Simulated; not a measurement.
# Si4Ca3, a composed functional: a self-consistent calculation at fixed positions

Program: an electronic-structure code (development build), plane waves with its own PAW datasets. The cell is a crystal's, with a point defect. It was generated, and needn't be a real material.

## Input

Lengths are in Å, energies in eV and positions fractional. Keys for the starting density, mixing and convergence are left out.

```yaml
crystal:
  lattice:
    - [-7.916781, -0.038607, 0.031551]
    - [-0.02266, -4.64932, 0.014658]
    - [-0.010447, 2.307423, 5.478243]
  atoms:
    - { symbol: Si, position: [0.366889, 0.107249, 0.169726] }
    - { symbol: Si, position: [0.875381, 0.95789, 0.040613] }
    - { symbol: Si, position: [0.128239, 0.896822, 0.86255] }
    - { symbol: Si, position: [0.633564, 0.01176, 0.936601] }
    - { symbol: Ca, position: [0.394059, 0.444862, 0.775202] }
    - { symbol: Ca, position: [0.136885, 0.65362, 0.210199] }
    - { symbol: Ca, position: [0.651845, 0.658266, 0.256079] }
kpoints:
  mp_grid: { grid: [3, 4, 4], shift: [0.5, 0.5, 0.5] }
magnetization:
  spin_polarized: false
scf:
  occupations: { method: fermi_dirac }
  lower_state_search: "off"
hamiltonian:
  pseudopotentials: { kind: paw }
  xc: { exchange: { rpbe: 0.3, pbe: 0.7 }, correlation: pbe }
basis:
  ecutwfc: 420
```

## Result

- Free energy: -8001.2483 eV per cell, -1143.0355 eV per atom (its zero depends on the PAW datasets)
- Energy extrapolated to zero smearing: -8001.1838 eV per cell
- Valence electrons: 46
- k-points at the start of the run: 24
- Spin: not polarised

Electrons near each atom are the smooth valence density's integral over a sphere (radii in Å: Si 1.40, Ca 1.40). The spheres may overlap, only waves up to 11 Å⁻¹ are summed, and the values aren't ionic charges.

| Atom | Electrons |
|---|---|
| Si 1 | 3.25 |
| Si 2 | 3.64 |
| Si 3 | 3.37 |
| Si 4 | 3.57 |
| Ca 5 | 8.46 |
| Ca 6 | 8.53 |
| Ca 7 | 8.46 |

Long-wave Fourier components of the smooth valence density, as its integral over the cell times exp(-iG·r), in electrons:

| h k l | d, Å | Re | Im |
|---|---|---|---|
| 1 0 0 | 7.916 | -6.11 | -5.08 |
| 0 0 1 | 5.485 | 11.5 | -7.73 |
| 1 0 1 | 4.526 | 5.41 | -5.42 |
| 1 0 -1 | 4.492 | -3.66 | 3.49 |
| 0 1 0 | 4.290 | -6.80 | 9.82 |
| 0 1 -1 | 4.271 | -8.11 | 0.27 |
| 2 0 0 | 3.958 | -2.21 | -6.49 |
| 1 1 0 | 3.791 | 2.64 | 8.39 |
| 1 1 -1 | 3.768 | 6.77 | -1.19 |
| 1 -1 0 | 3.753 | 6.54 | 0.33 |
| 1 -1 1 | 3.750 | -3.41 | 5.20 |
| 2 0 1 | 3.222 | -14.0 | 3.59 |
| 2 0 -1 | 3.198 | 13.5 | -4.81 |
| 2 1 0 | 2.927 | 11.6 | -1.78 |

This state isn't known to be the ground state.
